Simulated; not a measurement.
# BTe, HSE06: a self-consistent calculation at fixed positions

Program: an electronic-structure code (development build), plane waves with its own PAW datasets. The cell is a known structure type with other elements put in, at an estimated volume. It was generated, and needn't be a real material.

## Input

Lengths are in Å, energies in eV and positions fractional. Keys for the starting density, mixing and convergence are left out.

```yaml
crystal:
  lattice:
    - [0.0, 2.843859, 2.843859]
    - [2.843859, 0.0, 2.843859]
    - [2.843859, 2.843859, 0.0]
  atoms:
    - { symbol: B, position: [0.0, 0.0, 0.0] }
    - { symbol: Te, position: [0.25, 0.25, 0.25] }
kpoints:
  mp_grid: { grid: [3, 3, 3], shift: [0, 0, 0] }
magnetization:
  spin_polarized: false
scf:
  occupations: { method: fermi_dirac }
hamiltonian:
  pseudopotentials: { kind: paw }
  xc: hse06
basis:
  ecutwfc: 420
```

## Result

The hybrid ran on the mesh above. Its free energy and density were then corrected to a 6×6×6 mesh, by adding the change that a PBE run showed between the two meshes.

- Free energy: -7137.9725 eV per cell, -3568.9862 eV per atom (its zero depends on the PAW datasets)
- Valence electrons: 19
- k-points at the start of the run: 4
- Spin: not polarised

Electrons near each atom are the smooth valence density's integral over a sphere (radii in Å: B 1.15, Te 1.40). The spheres may overlap, only waves up to 11 Å⁻¹ are summed, and the values aren't ionic charges.

| Atom | Electrons |
|---|---|
| B 1 | 2.39 |
| Te 2 | 14.05 |

Long-wave Fourier components of the smooth valence density, as its integral over the cell times exp(-iG·r), in electrons:

| h k l | d, Å | Re | Im |
|---|---|---|---|
| 0 0 1 | 3.284 | 1.49 | -10.0 |
| 0 1 0 | 3.284 | 1.49 | -10.0 |
| 1 0 0 | 3.284 | 1.49 | -10.0 |
| 1 1 1 | 3.284 | 1.49 | 10.0 |
| 0 1 1 | 2.844 | -7.74 | 0.00 |
| 1 0 1 | 2.844 | -7.74 | 0.00 |
| 1 1 0 | 2.844 | -7.74 | 0.00 |
| 1 2 1 | 2.011 | 6.45 | 0.00 |
| 2 1 1 | 2.011 | 6.45 | 0.00 |
| 0 1 -1 | 2.011 | 6.45 | 0.00 |
| 1 0 -1 | 2.011 | 6.45 | 0.00 |
| 1 1 2 | 2.011 | 6.45 | 0.00 |
| 1 -1 0 | 2.011 | 6.45 | 0.00 |
| 0 1 2 | 1.715 | 0.10 | 4.77 |

This state isn't known to be the ground state.
